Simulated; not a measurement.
# C2Cl2O4Pb2, r2SCAN: a self-consistent calculation at fixed positions

Program: an electronic-structure code (development build), plane waves with its own PAW datasets. The cell is a slab in vacuum. It was generated, and needn't be a real material.

## Input

Lengths are in Å, energies in eV and positions fractional. Keys for the starting density, mixing and convergence are left out.

```yaml
crystal:
  lattice:
    - [4.159847, 0.0, 0.0]
    - [-0.66271, -10.546329, 0.0]
    - [0.0, 0.0, 11.794994]
  atoms:
    - { symbol: C, position: [0.382727, 0.392186, 0.210747] }
    - { symbol: C, position: [0.605337, 0.436304, 0.116554] }
    - { symbol: Cl, position: [0.231, 0.95325, 0.283813] }
    - { symbol: Cl, position: [0.688936, 0.8645, 0.036693] }
    - { symbol: O, position: [0.337438, 0.271026, 0.215582] }
    - { symbol: O, position: [0.220058, 0.474322, 0.253869] }
    - { symbol: O, position: [0.669384, 0.557136, 0.103407] }
    - { symbol: O, position: [0.763958, 0.356817, 0.056078] }
    - { symbol: Pb, position: [0.755748, 0.140396, 0.15285] }
    - { symbol: Pb, position: [0.219192, 0.683555, 0.160087] }
kpoints:
  mp_grid: { grid: [4, 2, 1], shift: [0.0, 0.5, 0.0] }
magnetization:
  spin_polarized: false
scf:
  occupations: { method: fermi_dirac, width: 0.014 }
  lower_state_search: "off"
hamiltonian:
  pseudopotentials: { kind: paw }
  xc: r2scan
basis:
  ecutwfc: 500
```

## Result

- Free energy: -28786.7276 eV per cell, -2878.6728 eV per atom (its zero depends on the PAW datasets)
- Energy extrapolated to zero smearing: -28786.7276 eV per cell
- Valence electrons: 74
- k-points at the start of the run: 4
- Spin: not polarised

Electrons near each atom are the smooth valence density's integral over a sphere (radii in Å: C 1.06, Cl 1.28, O 0.95, Pb 1.40). The spheres may overlap, only waves up to 11 Å⁻¹ are summed, and the values aren't ionic charges.

| Atom | Electrons |
|---|---|
| C 1 | 5.61 |
| C 2 | 5.29 |
| Cl 3 | 6.13 |
| Cl 4 | 6.15 |
| O 5 | 5.94 |
| O 6 | 5.98 |
| O 7 | 5.91 |
| O 8 | 5.85 |
| Pb 9 | 11.68 |
| Pb 10 | 11.70 |

Long-wave Fourier components of the smooth valence density, as its integral over the cell times exp(-iG·r), in electrons:

| h k l | d, Å | Re | Im |
|---|---|---|---|
| 0 0 1 | 11.795 | 34.8 | -53.5 |
| 0 1 0 | 10.546 | -8.19 | -4.21 |
| 0 1 1 | 7.862 | -11.6 | 6.14 |
| 0 1 -1 | 7.862 | -0.93 | -7.01 |
| 0 0 2 | 5.897 | -16.2 | -36.9 |
| 0 2 0 | 5.273 | 0.47 | 0.78 |
| 0 1 2 | 5.147 | -1.16 | 14.9 |
| 0 1 -2 | 5.147 | 4.70 | -3.64 |
| 0 2 1 | 4.814 | -7.59 | -1.44 |
| 0 2 -1 | 4.814 | -0.53 | 0.52 |
| 1 0 0 | 4.152 | -7.03 | -0.10 |
| 1 -1 0 | 3.948 | -6.51 | 2.46 |
| 0 0 3 | 3.932 | -17.3 | -2.98 |
| 0 2 2 | 3.931 | -11.7 | 12.5 |

This state isn't known to be the ground state.
